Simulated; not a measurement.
# Pd4Y6, a composed functional: a self-consistent calculation at fixed positions

Program: an electronic-structure code (development build), plane waves with its own PAW datasets. The cell is a known structure type with other elements put in, at an estimated volume. It was generated, and needn't be a real material.

## Input

Lengths are in Å, energies in eV and positions fractional. Keys for the starting density, mixing and convergence are left out.

```yaml
crystal:
  lattice:
    - [7.96694908, 0.0, 0.0]
    - [0.0, 7.96694908, 0.0]
    - [0.0, 0.0, 3.86237399]
  atoms:
    - { symbol: Pd, position: [0.63399, 0.13399, 0.0] }
    - { symbol: Pd, position: [0.86601, 0.63399, 0.0] }
    - { symbol: Pd, position: [0.36601, 0.86601, 0.0] }
    - { symbol: Pd, position: [0.13399, 0.36601, 0.0] }
    - { symbol: "Y", position: [0.0, 0.0, 0.0] }
    - { symbol: "Y", position: [0.5, 0.5, 0.0] }
    - { symbol: "Y", position: [0.16226, 0.66226, 0.5] }
    - { symbol: "Y", position: [0.33774, 0.16226, 0.5] }
    - { symbol: "Y", position: [0.83774, 0.33774, 0.5] }
    - { symbol: "Y", position: [0.66226, 0.83774, 0.5] }
kpoints:
  mp_grid: { grid: [3, 3, 5], shift: [0.0, 0.0, 0.0] }
magnetization:
  spin_polarized: false
scf:
  occupations: { method: methfessel_paxton, width: 0.0151 }
  lower_state_search: "off"
hamiltonian:
  pseudopotentials: { kind: paw }
  xc: { exchange: slater, correlation: pbe }
basis:
  ecutwfc: 420
```

## Result

- Free energy: -49388.1806 eV per cell, -4938.8181 eV per atom (its zero depends on the PAW datasets)
- Energy extrapolated to zero smearing: -49388.1804 eV per cell
- Valence electrons: 138
- k-points at the start of the run: 9
- Spin: not polarised

Electrons near each atom are the smooth valence density's integral over a sphere (radii in Å: Pd 1.40, Y 1.40). The spheres may overlap, only waves up to 11 Å⁻¹ are summed, and the values aren't ionic charges.

| Atom | Electrons |
|---|---|
| Pd 1 | 17.24 |
| Pd 2 | 17.24 |
| Pd 3 | 17.24 |
| Pd 4 | 17.24 |
| Y 5 | 8.82 |
| Y 6 | 8.82 |
| Y 7 | 8.82 |
| Y 8 | 8.82 |
| Y 9 | 8.82 |
| Y 10 | 8.82 |

Long-wave Fourier components of the smooth valence density, as its integral over the cell times exp(-iG·r), in electrons:

| h k l | d, Å | Re | Im |
|---|---|---|---|
| 1 1 0 | 5.633 | -20.4 | 0.00 |
| 1 -1 0 | 5.633 | -20.4 | 0.00 |
| 0 2 0 | 3.983 | -5.08 | 0.00 |
| 2 0 0 | 3.983 | -5.08 | 0.00 |
| 0 0 1 | 3.862 | 41.6 | 0.00 |
| 1 2 0 | 3.563 | 20.0 | 0.00 |
| 1 -2 0 | 3.563 | -20.0 | 0.00 |
| 2 1 0 | 3.563 | -20.0 | 0.00 |
| 2 -1 0 | 3.563 | 20.0 | 0.00 |
| 1 1 1 | 3.186 | -4.38 | 0.00 |
| 1 1 -1 | 3.186 | -4.38 | 0.00 |
| 1 -1 1 | 3.186 | -4.38 | 0.00 |
| 1 -1 -1 | 3.186 | -4.38 | 0.00 |
| 2 2 0 | 2.817 | 14.1 | 0.00 |

This state isn't known to be the ground state.
